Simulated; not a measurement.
# Se, a composed functional: a self-consistent calculation at fixed positions

Program: an electronic-structure code (development build), plane waves with its own PAW datasets. The system is an isolated atom, molecule or cluster in a periodic box.

## Input

Lengths are in Å, energies in eV and positions fractional. Keys for the starting density, mixing and convergence are left out.

```yaml
crystal:
  lattice:
    - [8.726554, 0.0, 0.0]
    - [0.0, 8.726554, 0.0]
    - [0.0, 0.0, 8.726554]
  atoms:
    - { symbol: Se, position: [0.5, 0.5, 0.5], spin: 2.0 }
kpoints:
  mp_grid: { grid: [1, 1, 1], shift: [0.0, 0.0, 0.0] }
magnetization:
  spin_polarized: true
scf:
  occupations: { method: gaussian, width: 0.0112 }
hamiltonian:
  pseudopotentials: { kind: paw }
  xc: { exchange: r2scan, correlation: pbe }
basis:
  ecutwfc: 500
```

## Result

- Free energy: -5475.0580 eV per cell, -5475.0580 eV per atom (its zero depends on the PAW datasets)
- Energy extrapolated to zero smearing: -5475.0580 eV per cell
- Valence electrons: 16
- k-points at the start of the run: 1 (the crystal's symmetry wasn't imposed)
- Spin: collinear
- Total spin moment of the cell: about 2.0 μB

Electrons near each atom are the smooth valence density's integral over a sphere (radii in Å: Se 1.40). The spheres may overlap, only waves up to 11 Å⁻¹ are summed, and the values aren't ionic charges. The spin moments are the program's own, from other spheres that don't overlap.

| Atom | Electrons | Spin moment, μB |
|---|---|---|
| Se 1 | 14.50 | 2.00 |

Long-wave Fourier components of the smooth valence density, as its integral over the cell times exp(-iG·r), in electrons:

| h k l | d, Å | Re | Im |
|---|---|---|---|
| 0 0 1 | 8.727 | -15.1 | 0.00 |
| 0 1 0 | 8.727 | -15.1 | 0.00 |
| 1 0 0 | 8.727 | -15.1 | 0.00 |
| 0 1 1 | 6.171 | 14.2 | 0.00 |
| 0 1 -1 | 6.171 | 14.4 | 0.00 |
| 1 0 1 | 6.171 | 14.4 | 0.00 |
| 1 0 -1 | 6.171 | 14.3 | 0.00 |
| 1 1 0 | 6.171 | 14.4 | 0.00 |
| 1 -1 0 | 6.171 | 14.2 | 0.00 |
| 1 1 1 | 5.038 | -13.7 | 0.00 |
| 1 1 -1 | 5.038 | -13.7 | 0.00 |
| 1 -1 1 | 5.038 | -13.7 | 0.00 |
| 1 -1 -1 | 5.038 | -13.4 | 0.00 |
| 0 0 2 | 4.363 | 13.0 | 0.00 |

This state isn't known to be the ground state.
